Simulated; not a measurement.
# Sc6O6Se7, r2SCAN: a self-consistent calculation at fixed positions

Program: an electronic-structure code (development build), plane waves with its own PAW datasets. The system is an isolated atom, molecule or cluster in a periodic box.

## Input

Lengths are in Å, energies in eV and positions fractional. Keys for the starting density, mixing and convergence are left out.

```yaml
crystal:
  lattice:
    - [17.034632, 0.0, 0.0]
    - [0.0, 17.034632, 0.0]
    - [0.0, 0.0, 17.034632]
  atoms:
    - { symbol: Sc, position: [0.500010373, 0.380220251, 0.39287336] }
    - { symbol: O, position: [0.500010373, 0.380220251, 0.640372838] }
    - { symbol: O, position: [0.396262459, 0.440119108, 0.359627162] }
    - { symbol: Sc, position: [0.396283204, 0.559880892, 0.39287336] }
    - { symbol: Se, position: [0.396272831, 0.320339359, 0.5] }
    - { symbol: O, position: [0.396283204, 0.559880892, 0.640372838] }
    - { symbol: Sc, position: [0.396262459, 0.440119108, 0.60712664] }
    - { symbol: Se, position: [0.292545663, 0.5, 0.5] }
    - { symbol: O, position: [0.603716796, 0.440119108, 0.359627162] }
    - { symbol: Sc, position: [0.603737541, 0.559880892, 0.39287336] }
    - { symbol: Se, position: [0.603727169, 0.320339359, 0.5] }
    - { symbol: O, position: [0.603737541, 0.559880892, 0.640372838] }
    - { symbol: Sc, position: [0.603716796, 0.440119108, 0.60712664] }
    - { symbol: O, position: [0.499989627, 0.619779749, 0.359627162] }
    - { symbol: Se, position: [0.5, 0.5, 0.5] }
    - { symbol: Sc, position: [0.499989627, 0.619779749, 0.60712664] }
    - { symbol: Se, position: [0.396272831, 0.679660641, 0.5] }
    - { symbol: Se, position: [0.707454337, 0.5, 0.5] }
    - { symbol: Se, position: [0.603727169, 0.679660641, 0.5] }
kpoints:
  mp_grid: { grid: [1, 1, 1], shift: [0.0, 0.0, 0.0] }
magnetization:
  spin_polarized: false
scf:
  occupations: { method: fermi_dirac }
  lower_state_search: "off"
hamiltonian:
  pseudopotentials: { kind: paw }
  xc: r2scan
basis:
  ecutwfc: 500
```

## Result

- Free energy: -54610.1241 eV per cell, -2874.2171 eV per atom (its zero depends on the PAW datasets)
- Energy extrapolated to zero smearing: -54609.8559 eV per cell
- Valence electrons: 214
- k-points at the start of the run: 1
- Spin: not polarised

Electrons near each atom are the smooth valence density's integral over a sphere (radii in Å: Sc 1.40, O 0.95, Se 1.40). The spheres may overlap, only waves up to 11 Å⁻¹ are summed, and the values aren't ionic charges.

| Atom | Electrons |
|---|---|
| Sc 1 | 9.52 |
| O 2 | 5.55 |
| O 3 | 5.55 |
| Sc 4 | 9.52 |
| Se 5 | 14.78 |
| O 6 | 5.55 |
| Sc 7 | 9.52 |
| Se 8 | 14.78 |
| O 9 | 5.55 |
| Sc 10 | 9.52 |
| Se 11 | 14.78 |
| O 12 | 5.55 |
| Sc 13 | 9.52 |
| O 14 | 5.55 |
| Se 15 | 15.21 |
| Sc 16 | 9.52 |
| Se 17 | 14.78 |
| Se 18 | 14.78 |
| Se 19 | 14.78 |

Long-wave Fourier components of the smooth valence density, as its integral over the cell times exp(-iG·r), in electrons:

| h k l | d, Å | Re | Im |
|---|---|---|---|
| 0 0 1 | 17.035 | -184 | 0.00 |
| 0 1 0 | 17.035 | -161 | 0.00 |
| 1 0 0 | 17.035 | -161 | 0.00 |
| 0 1 1 | 12.045 | 135 | 0.00 |
| 0 1 -1 | 12.045 | 135 | 0.00 |
| 1 0 1 | 12.045 | 135 | 0.00 |
| 1 0 -1 | 12.045 | 135 | 0.00 |
| 1 1 0 | 12.045 | 117 | 0.00 |
| 1 -1 0 | 12.045 | 117 | 0.00 |
| 1 1 1 | 9.835 | -96.0 | 0.00 |
| 1 1 -1 | 9.835 | -96.3 | 0.00 |
| 1 -1 1 | 9.835 | -96.3 | 0.00 |
| 1 -1 -1 | 9.835 | -96.0 | 0.00 |
| 0 0 2 | 8.517 | 113 | 0.00 |

This state isn't known to be the ground state.
